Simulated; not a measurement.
# Rb2Na2S2, Hartree-Fock: a self-consistent calculation at fixed positions

Program: an electronic-structure code (development build), plane waves with its own PAW datasets. The cell is strained, with displaced atoms. It was generated, and needn't be a real material.

## Input

Lengths are in Å, energies in eV and positions fractional. Keys for the starting density, mixing and convergence are left out.

```yaml
crystal:
  lattice:
    - [4.70262, -0.089047, -0.068371]
    - [-0.089047, 4.618183, 0.010197]
    - [-0.110055, 0.016415, 7.53498]
  atoms:
    - { symbol: Rb, position: [0.997293, 0.484666, 0.654423] }
    - { symbol: Rb, position: [0.496861, 0.000772, 0.349509] }
    - { symbol: Na, position: [0.992356, 0.993194, 0.001693] }
    - { symbol: Na, position: [0.499769, 0.500551, 0.001587] }
    - { symbol: S, position: [0.999616, 0.515315, 0.210604] }
    - { symbol: S, position: [0.502789, 0.996237, 0.804211] }
kpoints:
  mp_grid: { grid: [2, 2, 1], shift: [0, 0, 0] }
magnetization:
  spin_polarized: false
scf:
  occupations: { method: fermi_dirac }
hamiltonian:
  pseudopotentials: { kind: paw }
  xc: hf
basis:
  ecutwfc: 420
```

## Result

The hybrid ran on the mesh above. Its free energy and density were then corrected to a 4×4×3 mesh, by adding the change that a PBE run showed between the two meshes.

- Free energy: -11192.1777 eV per cell, -1865.3630 eV per atom (its zero depends on the PAW datasets)
- Valence electrons: 48
- k-points at the start of the run: 4
- Spin: not polarised

Electrons near each atom are the smooth valence density's integral over a sphere (radii in Å: Rb 1.40, Na 1.40, S 1.32). The spheres may overlap, only waves up to 11 Å⁻¹ are summed, and the values aren't ionic charges.

| Atom | Electrons |
|---|---|
| Rb 1 | 7.46 |
| Rb 2 | 7.46 |
| Na 3 | 8.35 |
| Na 4 | 8.34 |
| S 5 | 5.36 |
| S 6 | 5.37 |

Long-wave Fourier components of the smooth valence density, as the integral over the cell of the density times exp(-iG·r), in electrons:

| h k l | d, Å | Re | Im |
|---|---|---|---|
| 0 0 1 | 7.532 | 11.2 | -0.23 |
| 1 0 0 | 4.699 | -0.01 | 0.44 |
| 0 1 0 | 4.616 | 0.04 | 0.29 |
| 1 0 -1 | 4.040 | -0.04 | -0.86 |
| 0 1 1 | 3.942 | 0.94 | -0.51 |
| 1 0 1 | 3.936 | -0.47 | 1.66 |
| 0 1 -1 | 3.929 | -0.47 | 2.08 |
| 0 0 2 | 3.766 | 4.44 | 0.39 |
| 1 -1 0 | 3.357 | -2.14 | 0.14 |
| 1 1 0 | 3.232 | -1.54 | 0.30 |
| 1 -1 -1 | 3.093 | 17.7 | 0.04 |
| 1 -1 1 | 3.040 | 16.0 | -0.22 |
| 1 1 -1 | 2.989 | 16.0 | 1.07 |
| 1 0 -2 | 2.981 | -0.60 | 11.0 |

This state isn't known to be the ground state.
